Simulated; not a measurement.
# Li4Be2Si2O8, PBE: a self-consistent calculation at fixed positions

Program: an electronic-structure code (development build), plane waves with its own PAW datasets. The cell is strained, with displaced atoms. It was generated, and needn't be a real material.

## Input

Lengths are in Å, energies in eV and positions fractional. Keys for the starting density, mixing and convergence are left out.

```yaml
crystal:
  lattice:
    - [4.749859, 0.040595, -0.026295]
    - [0.042937, 5.10144, 0.042567]
    - [-0.070278, 0.052408, 6.343028]
  atoms:
    - { symbol: Li, position: [0.020324, 0.135328, 0.597923] }
    - { symbol: Li, position: [0.525197, 0.806323, 0.055181] }
    - { symbol: Li, position: [0.546094, 0.30781, 0.763055] }
    - { symbol: Li, position: [0.003757, 0.636707, 0.219434] }
    - { symbol: Be, position: [0.533348, 0.323822, 0.259469] }
    - { symbol: Be, position: [0.008112, 0.682355, 0.749535] }
    - { symbol: Si, position: [0.008015, 0.151064, 0.990737] }
    - { symbol: Si, position: [0.51821, 0.85713, 0.514347] }
    - { symbol: O, position: [0.333278, 0.168981, 0.05105] }
    - { symbol: O, position: [0.855168, 0.832406, 0.567262] }
    - { symbol: O, position: [0.441404, 0.140843, 0.482868] }
    - { symbol: O, position: [0.932027, 0.860015, 0.919085] }
    - { symbol: O, position: [0.423663, 0.63855, 0.249824] }
    - { symbol: O, position: [0.953595, 0.370706, 0.716779] }
    - { symbol: O, position: [0.863152, 0.316566, 0.222234] }
    - { symbol: O, position: [0.341254, 0.705267, 0.695219] }
kpoints:
  mp_grid: { grid: [4, 4, 3], shift: [0.0, 0.0, 0.5] }
magnetization:
  spin_polarized: false
scf:
  occupations: { method: fermi_dirac }
  lower_state_search: "off"
hamiltonian:
  pseudopotentials: { kind: paw }
  xc: pbe
basis:
  ecutwfc: 420
```

## Result

- Free energy: -6830.4811 eV per cell, -426.9051 eV per atom (its zero depends on the PAW datasets)
- Energy extrapolated to zero smearing: -6830.4811 eV per cell
- Valence electrons: 72
- k-points at the start of the run: 26
- Spin: not polarised

Electrons near each atom are the smooth valence density's integral over a sphere (radii in Å: Li 1.40, Be 1.31, Si 1.40, O 0.95). The spheres may overlap, only waves up to 11 Å⁻¹ are summed, and the values aren't ionic charges.

| Atom | Electrons |
|---|---|
| Li 1 | 5.62 |
| Li 2 | 4.33 |
| Li 3 | 3.10 |
| Li 4 | 3.48 |
| Be 5 | 3.71 |
| Be 6 | 5.60 |
| Si 7 | 5.86 |
| Si 8 | 6.94 |
| O 9 | 5.87 |
| O 10 | 5.95 |
| O 11 | 5.96 |
| O 12 | 5.95 |
| O 13 | 5.76 |
| O 14 | 5.78 |
| O 15 | 5.77 |
| O 16 | 5.87 |

Long-wave Fourier components of the smooth valence density, as the integral over the cell of the density times exp(-iG·r), in electrons:

| h k l | d, Å | Re | Im |
|---|---|---|---|
| 0 0 1 | 6.342 | -1.83 | 3.44 |
| 0 1 0 | 5.100 | 3.04 | 0.46 |
| 1 0 0 | 4.749 | 1.61 | -0.66 |
| 0 1 1 | 4.008 | -4.16 | 1.56 |
| 0 1 -1 | 3.942 | 3.44 | -5.37 |
| 1 0 -1 | 3.832 | 4.17 | -9.99 |
| 1 0 1 | 3.771 | 3.15 | 5.58 |
| 1 1 0 | 3.506 | -0.60 | -1.59 |
| 1 -1 0 | 3.446 | -0.95 | 1.40 |
| 0 0 2 | 3.171 | -3.70 | -11.5 |
| 1 1 -1 | 3.069 | 4.86 | -2.15 |
| 1 1 1 | 3.067 | -3.10 | -1.44 |
| 1 -1 -1 | 3.058 | 3.52 | -3.60 |
| 1 -1 1 | 2.998 | 3.54 | 0.08 |

This state isn't known to be the ground state.
